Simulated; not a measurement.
# CuLi2O2, a composed functional: a self-consistent calculation at fixed positions

Program: an electronic-structure code (development build), plane waves with its own PAW datasets. The cell is a known structure type with other elements put in, at an estimated volume. It was generated, and needn't be a real material.

## Input

Lengths are in Å, energies in eV and positions fractional. Keys for the starting density, mixing and convergence are left out.

```yaml
crystal:
  lattice:
    - [0.0, 2.980172, 0.0]
    - [3.746502, 0.0, 0.0]
    - [1.873251, 1.490086, -4.685131]
  atoms:
    - { symbol: Cu, position: [0.0, 0.0, 0.0], spin: 1.0 }
    - { symbol: Li, position: [0.265, 0.265, 0.47] }
    - { symbol: Li, position: [0.735, 0.735, 0.53] }
    - { symbol: O, position: [0.643, 0.143, 0.714] }
    - { symbol: O, position: [0.357, 0.857, 0.286] }
kpoints:
  mp_grid: { grid: [4, 3, 2], shift: [0, 0, 0] }
magnetization:
  spin_polarized: true
scf:
  occupations: { method: cold, width: 0.0497 }
hamiltonian:
  pseudopotentials: { kind: paw }
  xc:
    exchange: hjs_pbesol
    correlation: pbesol
    exx: { coeff: 0.299, omega: 0.188 }
basis:
  ecutwfc: 420
```

## Result

The hybrid ran on the mesh above. Its free energy and density were then corrected to a 6×5×4 mesh, by adding the change that a PBEsol run showed between the two meshes.

- Free energy: -8135.7299 eV per cell, -1627.1460 eV per atom (its zero depends on the PAW datasets)
- Valence electrons: 37
- k-points at the start of the run: 14
- Spin: collinear
- Total spin moment of the cell: about 1.0 μB

Electrons near each atom are the smooth valence density's integral over a sphere (radii in Å: Cu 1.40, Li 1.40, O 0.95). The spheres may overlap, only waves up to 11 Å⁻¹ are summed, and the values aren't ionic charges. The spin moments are the program's own, from other spheres that don't overlap.

| Atom | Electrons | Spin moment, μB |
|---|---|---|
| Cu 1 | 18.75 | 0.73 |
| Li 2 | 3.89 | 0.00 |
| Li 3 | 3.89 | 0.00 |
| O 4 | 5.73 | 0.15 |
| O 5 | 5.73 | 0.15 |

Long-wave Fourier components of the smooth valence density, as its integral over the cell times exp(-iG·r), in electrons:

| h k l | d, Å | Re | Im |
|---|---|---|---|
| 0 0 1 | 4.685 | 9.58 | 0.00 |
| 0 1 0 | 3.479 | 21.1 | 0.00 |
| 0 1 1 | 3.479 | 21.1 | 0.00 |
| 1 0 0 | 2.840 | 8.23 | 0.00 |
| 1 0 1 | 2.840 | 8.23 | 0.00 |
| 0 1 2 | 2.399 | 6.94 | 0.00 |
| 0 1 -1 | 2.399 | 6.94 | 0.00 |
| 0 0 2 | 2.343 | 9.21 | 0.00 |
| 1 1 1 | 2.332 | 8.66 | 0.00 |
| 1 -1 0 | 2.332 | 8.67 | 0.00 |
| 1 0 2 | 2.156 | 19.0 | 0.00 |
| 1 0 -1 | 2.156 | 19.0 | 0.00 |
| 1 1 0 | 2.088 | 10.2 | 0.00 |
| 1 1 2 | 2.088 | 10.2 | 0.00 |

This state isn't known to be the ground state.
